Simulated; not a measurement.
# Rb4O11H4, a composed functional: a self-consistent calculation at fixed positions

Program: an electronic-structure code (development build), plane waves with its own PAW datasets. The cell is a crystal's, with a point defect. It was generated, and needn't be a real material.

## Input

Lengths are in Å, energies in eV and positions fractional. Keys for the starting density, mixing and convergence are left out.

```yaml
crystal:
  lattice:
    - [5.875985, 5.918482, 0.157859]
    - [2.95716, -2.978385, -0.002685]
    - [-0.107027, -0.114429, -8.553104]
  atoms:
    - { symbol: Rb, position: [0.002366, 0.920687, 0.012249] }
    - { symbol: Rb, position: [0.020254, 0.97704, 0.498846] }
    - { symbol: Rb, position: [0.503367, 0.991814, 0.005094] }
    - { symbol: Rb, position: [0.510981, 0.000779, 0.496161] }
    - { symbol: O, position: [0.237313, 0.054388, 0.258167] }
    - { symbol: O, position: [0.263219, 0.048666, 0.754102] }
    - { symbol: O, position: [0.731853, 0.057809, 0.258504] }
    - { symbol: O, position: [0.728822, 0.024584, 0.749001] }
    - { symbol: O, position: [0.465435, 0.493796, 0.240626] }
    - { symbol: O, position: [0.482426, 0.531214, 0.720232] }
    - { symbol: O, position: [0.003412, 0.550151, 0.245093] }
    - { symbol: O, position: [0.994453, 0.480363, 0.757252] }
    - { symbol: O, position: [0.251264, 0.524619, 0.003195] }
    - { symbol: O, position: [0.696769, 0.550042, 0.994529] }
    - { symbol: O, position: [0.742199, 0.488856, 0.480456] }
    - { symbol: H, position: [0.250319, 0.5199, 0.245565] }
    - { symbol: H, position: [0.249193, 0.556101, 0.735273] }
    - { symbol: H, position: [0.728588, 0.548574, 0.259219] }
    - { symbol: H, position: [0.730787, 0.510403, 0.739124] }
kpoints:
  mp_grid: { grid: [2, 4, 2], shift: [0.0, 0.5, 0.0] }
magnetization:
  spin_polarized: false
scf:
  occupations: { method: fermi_dirac }
  lower_state_search: "off"
hamiltonian:
  pseudopotentials: { kind: paw }
  xc: { exchange: r2scan, correlation: pbe }
basis:
  ecutwfc: 500
```

## Result

- Free energy: -19376.5767 eV per cell, -1019.8198 eV per atom (its zero depends on the PAW datasets)
- Energy extrapolated to zero smearing: -19376.0183 eV per cell
- Valence electrons: 106
- k-points at the start of the run: 8
- Spin: not polarised

Electrons near each atom are the smooth valence density's integral over a sphere (radii in Å: Rb 1.40, O 0.95, H 0.66). The spheres may overlap, only waves up to 11 Å⁻¹ are summed, and the values aren't ionic charges.

| Atom | Electrons |
|---|---|
| Rb 1 | 7.52 |
| Rb 2 | 7.48 |
| Rb 3 | 7.53 |
| Rb 4 | 7.51 |
| O 5 | 5.22 |
| O 6 | 5.20 |
| O 7 | 5.20 |
| O 8 | 5.20 |
| O 9 | 5.21 |
| O 10 | 5.21 |
| O 11 | 5.23 |
| O 12 | 5.21 |
| O 13 | 5.19 |
| O 14 | 5.22 |
| O 15 | 5.22 |
| H 16 | 0.32 |
| H 17 | 0.31 |
| H 18 | 0.30 |
| H 19 | 0.29 |

Long-wave Fourier components of the smooth valence density, as its integral over the cell times exp(-iG·r), in electrons:

| h k l | d, Å | Re | Im |
|---|---|---|---|
| 0 0 1 | 8.549 | 4.98 | -1.83 |
| 1 0 0 | 8.335 | -3.79 | 3.22 |
| 1 0 -1 | 6.082 | 0.09 | -4.40 |
| 1 0 1 | 5.860 | -0.94 | -6.88 |
| 0 0 2 | 4.274 | -4.28 | -0.69 |
| 0 1 0 | 4.197 | 4.81 | 2.22 |
| 2 0 0 | 4.168 | 6.45 | -5.56 |
| 1 0 -2 | 3.862 | 0.79 | 4.30 |
| 2 0 -1 | 3.802 | -2.49 | -0.82 |
| 0 1 1 | 3.769 | -5.32 | 4.76 |
| 0 1 -1 | 3.766 | -5.28 | 4.47 |
| 1 -1 0 | 3.759 | 0.69 | -6.18 |
| 1 0 2 | 3.747 | -3.07 | 7.44 |
| 1 1 0 | 3.738 | -0.63 | -0.18 |

This state isn't known to be the ground state.
